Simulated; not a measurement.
# B2Sn5Rh6, a composed functional: a self-consistent calculation at fixed positions

Program: an electronic-structure code (development build), plane waves with its own PAW datasets. The cell is strained, with displaced atoms. It was generated, and needn't be a real material.

## Input

Lengths are in Å, energies in eV and positions fractional. Keys for the starting density, mixing and convergence are left out.

```yaml
crystal:
  lattice:
    - [3.241914, 5.608993, -0.00169]
    - [-3.258209, 5.618401, 0.021686]
    - [-0.019895, 0.009826, 5.537411]
  atoms:
    - { symbol: B, position: [0.002274, 0.991129, 0.525342] }
    - { symbol: Sn, position: [0.027681, 0.580125, 0.993634] }
    - { symbol: Sn, position: [0.618608, 0.361341, 0.009819] }
    - { symbol: Sn, position: [0.442869, 0.968802, 0.026516] }
    - { symbol: B, position: [0.003794, 0.992632, 0.016951] }
    - { symbol: Sn, position: [0.310944, 0.347484, 0.525057] }
    - { symbol: Sn, position: [0.65493, 0.676338, 0.482038] }
    - { symbol: Rh, position: [0.271529, 0.728574, 0.23836] }
    - { symbol: Rh, position: [0.723449, 0.990458, 0.741769] }
    - { symbol: Rh, position: [0.993913, 0.253303, 0.236072] }
    - { symbol: Rh, position: [0.244835, 0.775405, 0.74818] }
    - { symbol: Rh, position: [0.782958, 0.993152, 0.284361] }
    - { symbol: Rh, position: [0.983314, 0.26607, 0.720932] }
kpoints:
  mp_grid: { grid: [3, 3, 3], shift: [0.5, 0.0, 0.0] }
magnetization:
  spin_polarized: false
scf:
  occupations: { method: fermi_dirac }
  lower_state_search: "off"
hamiltonian:
  pseudopotentials: { kind: paw }
  xc: { exchange: rpw86, correlation: pbe }
basis:
  ecutwfc: 420
```

## Result

- Free energy: -69366.0308 eV per cell, -5335.8485 eV per atom (its zero depends on the PAW datasets)
- Energy extrapolated to zero smearing: -69365.9450 eV per cell
- Valence electrons: 178
- k-points at the start of the run: 14
- Spin: not polarised

Electrons near each atom are the smooth valence density's integral over a sphere (radii in Å: B 1.15, Sn 1.40, Rh 1.40). The spheres may overlap, only waves up to 11 Å⁻¹ are summed, and the values aren't ionic charges.

| Atom | Electrons |
|---|---|
| B 1 | 3.53 |
| Sn 2 | 12.51 |
| Sn 3 | 12.61 |
| Sn 4 | 12.53 |
| B 5 | 3.33 |
| Sn 6 | 12.31 |
| Sn 7 | 12.39 |
| Rh 8 | 16.68 |
| Rh 9 | 16.69 |
| Rh 10 | 16.70 |
| Rh 11 | 16.76 |
| Rh 12 | 16.90 |
| Rh 13 | 16.63 |

Long-wave Fourier components of the smooth valence density, as its integral over the cell times exp(-iG·r), in electrons:

| h k l | d, Å | Re | Im |
|---|---|---|---|
| 0 1 0 | 5.632 | 14.6 | 1.37 |
| 1 0 0 | 5.618 | 14.4 | 2.28 |
| 1 1 0 | 5.614 | 14.1 | -0.10 |
| 0 0 1 | 5.537 | 7.14 | -1.35 |
| 0 1 1 | 3.965 | 2.71 | 1.34 |
| 1 0 -1 | 3.953 | -0.42 | -1.60 |
| 1 1 1 | 3.949 | 2.49 | -4.46 |
| 1 1 -1 | 3.935 | 6.44 | 5.46 |
| 1 0 1 | 3.935 | 1.95 | -2.16 |
| 0 1 -1 | 3.933 | -0.27 | -1.08 |
| 1 -1 0 | 3.250 | -20.8 | 35.9 |
| 1 2 0 | 3.247 | -10.3 | 24.0 |
| 2 1 0 | 3.239 | -9.21 | -24.8 |
| 0 2 0 | 2.816 | -14.1 | 10.4 |

This state isn't known to be the ground state.
